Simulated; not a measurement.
# Ba2Nb2P2F2, PBE: a self-consistent calculation at fixed positions

Program: an electronic-structure code (development build), plane waves with its own PAW datasets. The cell is a known structure type with other elements put in, then strained and with its atoms displaced. It was generated, and needn't be a real material.

## Input

Lengths are in Å, energies in eV and positions fractional. Keys for the starting density, mixing and convergence are left out.

```yaml
crystal:
  lattice:
    - [4.184964, 0.048574, -0.026232]
    - [0.048574, 4.149858, 0.029436]
    - [-0.059653, 0.066939, 9.551476]
  atoms:
    - { symbol: Ba, position: [0.274412, 0.246259, 0.332614] }
    - { symbol: Ba, position: [0.761182, 0.741165, 0.668017] }
    - { symbol: Nb, position: [0.247369, 0.722979, 0.997246] }
    - { symbol: Nb, position: [0.761191, 0.286619, 0.01095] }
    - { symbol: P, position: [0.719255, 0.790866, 0.134102] }
    - { symbol: P, position: [0.280186, 0.244229, 0.860605] }
    - { symbol: F, position: [0.222241, 0.723215, 0.511168] }
    - { symbol: F, position: [0.766778, 0.273543, 0.478613] }
kpoints:
  mp_grid: { grid: [4, 4, 2], shift: [0.0, 0.0, 0.5] }
magnetization:
  spin_polarized: false
scf:
  occupations: { method: fermi_dirac, width: 0.0445 }
  lower_state_search: "off"
hamiltonian:
  pseudopotentials: { kind: paw }
  xc: pbe
basis:
  ecutwfc: 420
```

## Result

- Free energy: -24140.8513 eV per cell, -3017.6064 eV per atom (its zero depends on the PAW datasets)
- Energy extrapolated to zero smearing: -24140.8424 eV per cell
- Valence electrons: 70
- k-points at the start of the run: 16
- Spin: not polarised

Electrons near each atom are the smooth valence density's integral over a sphere (radii in Å: Ba 1.40, Nb 1.40, P 1.39, F 0.96). The spheres may overlap, only waves up to 11 Å⁻¹ are summed, and the values aren't ionic charges.

| Atom | Electrons |
|---|---|
| Ba 1 | 7.41 |
| Ba 2 | 7.39 |
| Nb 3 | 11.68 |
| Nb 4 | 11.69 |
| P 5 | 5.06 |
| P 6 | 4.91 |
| F 7 | 6.71 |
| F 8 | 6.72 |

Long-wave Fourier components of the smooth valence density, as its integral over the cell times exp(-iG·r), in electrons:

| h k l | d, Å | Re | Im |
|---|---|---|---|
| 0 0 1 | 9.550 | 7.81 | -0.95 |
| 0 0 2 | 4.775 | 24.8 | -0.21 |
| 1 0 0 | 4.184 | 0.92 | 0.06 |
| 0 1 0 | 4.149 | -4.92 | -0.05 |
| 1 0 -1 | 3.850 | 1.05 | -0.91 |
| 0 1 1 | 3.825 | -7.43 | -0.50 |
| 1 0 1 | 3.814 | -3.94 | 0.91 |
| 0 1 -1 | 3.785 | 5.58 | 0.77 |
| 0 0 3 | 3.183 | 7.62 | -2.42 |
| 1 0 -2 | 3.167 | -6.89 | 0.67 |
| 0 1 2 | 3.154 | 6.84 | 0.32 |
| 1 0 2 | 3.127 | 11.5 | -0.79 |
| 0 1 -2 | 3.110 | -15.8 | 0.50 |
| 1 1 0 | 2.981 | 13.2 | 0.63 |

This state isn't known to be the ground state.
